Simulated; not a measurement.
# PtSb, PBE: a self-consistent calculation at fixed positions

Program: an electronic-structure code (development build), plane waves with its own PAW datasets. The cell is a crystal's, with a point defect. It was generated, and needn't be a real material.

## Input

Lengths are in Å, energies in eV and positions fractional. Keys for the starting density, mixing and convergence are left out.

```yaml
crystal:
  lattice:
    - [0.052248, 3.05244, 3.156906]
    - [3.121683, 0.0352, 3.173955]
    - [3.169706, 3.117511, -0.012823]
  atoms:
    - { symbol: Pt, position: [0.489378, 0.469989, 0.52507] }
    - { symbol: Sb, position: [0.010871, 0.078489, 0.926462] }
kpoints:
  mp_grid: { grid: [5, 5, 5], shift: [0.0, 0.5, 0.5] }
magnetization:
  spin_polarized: false
scf:
  occupations: { method: fermi_dirac }
  lower_state_search: "off"
hamiltonian:
  pseudopotentials: { kind: paw }
  xc: pbe
basis:
  ecutwfc: 420
```

## Result

- Free energy: -19006.9051 eV per cell, -9503.4525 eV per atom (its zero depends on the PAW datasets)
- Energy extrapolated to zero smearing: -19006.8831 eV per cell
- Valence electrons: 33
- k-points at the start of the run: 63
- Spin: not polarised

Electrons near each atom are the smooth valence density's integral over a sphere (radii in Å: Pt 1.40, Sb 1.40). The spheres may overlap, only waves up to 11 Å⁻¹ are summed, and the values aren't ionic charges.

| Atom | Electrons |
|---|---|
| Pt 1 | 16.70 |
| Sb 2 | 12.82 |

Long-wave Fourier components of the smooth valence density, as its integral over the cell times exp(-iG·r), in electrons:

| h k l | d, Å | Re | Im |
|---|---|---|---|
| 0 0 1 | 3.650 | -3.44 | 6.56 |
| 1 1 1 | 3.630 | -2.53 | -2.25 |
| 0 1 0 | 3.574 | -3.46 | -7.13 |
| 1 0 0 | 3.548 | -2.49 | -1.52 |
| 1 1 0 | 3.172 | 18.8 | -1.92 |
| 0 1 1 | 3.118 | 20.2 | 0.07 |
| 1 0 1 | 3.066 | 19.2 | 2.36 |
| 1 2 1 | 2.225 | 12.8 | -1.53 |
| 1 1 2 | 2.223 | 13.8 | 1.87 |
| 1 0 -1 | 2.222 | 13.1 | -1.64 |
| 0 1 -1 | 2.215 | 10.9 | -2.78 |
| 2 1 1 | 2.194 | 13.8 | 0.14 |
| 1 -1 0 | 2.152 | 13.0 | 1.74 |
| 1 1 -1 | 1.914 | -2.48 | -7.11 |

This state isn't known to be the ground state.
